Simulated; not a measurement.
# Se2VNa, a composed functional: a self-consistent calculation at fixed positions

Program: an electronic-structure code (development build), plane waves with its own PAW datasets. The cell is a crystal's, with a point defect. It was generated, and needn't be a real material.

## Input

Lengths are in Å, energies in eV and positions fractional. Keys for the starting density, mixing and convergence are left out.

```yaml
crystal:
  lattice:
    - [1.738753, 3.023355, 0.002375]
    - [-1.756324, 3.0335, 0.007059]
    - [-0.003951, -2.007542, 7.338091]
  atoms:
    - { symbol: Se, position: [0.987484, 0.042145, 0.006405] }
    - { symbol: V, position: [0.689514, 0.539939, 0.814191], spin: 2.0 }
    - { symbol: Na, position: [0.895334, 0.68317, 0.468861] }
    - { symbol: Se, position: [0.43277, 0.424653, 0.204079] }
kpoints:
  mp_grid: { grid: [4, 4, 1], shift: [0, 0, 0] }
magnetization:
  spin_polarized: true
scf:
  occupations: { method: fermi_dirac, width: 0.0854 }
hamiltonian:
  pseudopotentials: { kind: paw }
  xc: { preset: r2scan0, exx: 0.097 }
basis:
  ecutwfc: 500
```

## Result

The hybrid ran on the mesh above. Its free energy and density were then corrected to a 6×6×3 mesh, by adding the change that an r2SCAN run showed between the two meshes.

- Free energy: -15357.9432 eV per cell, -3839.4858 eV per atom (its zero depends on the PAW datasets)
- Valence electrons: 54
- k-points at the start of the run: 10
- Spin: collinear
- Total spin moment of the cell: about 2.8 μB

Electrons near each atom are the smooth valence density's integral over a sphere (radii in Å: Se 1.40, V 1.40, Na 1.40). The spheres may overlap, only waves up to 11 Å⁻¹ are summed, and the values aren't ionic charges. The spin moments are the program's own, from other spheres that don't overlap.

| Atom | Electrons | Spin moment, μB |
|---|---|---|
| Se 1 | 15.54 | -0.07 |
| V 2 | 12.17 | 2.19 |
| Na 3 | 8.44 | 0.01 |
| Se 4 | 15.25 | 0.00 |

Long-wave Fourier components of the smooth valence density, as its integral over the cell times exp(-iG·r), in electrons:

| h k l | d, Å | Re | Im |
|---|---|---|---|
| 0 0 1 | 7.341 | 15.5 | -5.55 |
| 0 0 2 | 3.671 | 1.91 | 2.19 |
| 0 1 0 | 3.008 | -10.0 | 0.34 |
| 1 1 -1 | 2.999 | 2.46 | -1.16 |
| 1 0 0 | 2.991 | 3.07 | 8.32 |
| 0 1 -1 | 2.923 | 12.5 | -11.3 |
| 1 1 0 | 2.922 | 12.4 | 1.35 |
| 1 0 -1 | 2.913 | 12.0 | -6.51 |
| 0 1 1 | 2.662 | 1.65 | -6.89 |
| 1 1 -2 | 2.650 | -9.70 | 5.11 |
| 1 0 1 | 2.647 | -8.27 | 3.57 |
| 1 1 1 | 2.499 | 30.9 | -9.48 |
| 0 1 -2 | 2.495 | 24.7 | 7.17 |
| 1 0 -2 | 2.491 | 31.6 | -1.01 |

This state isn't known to be the ground state.
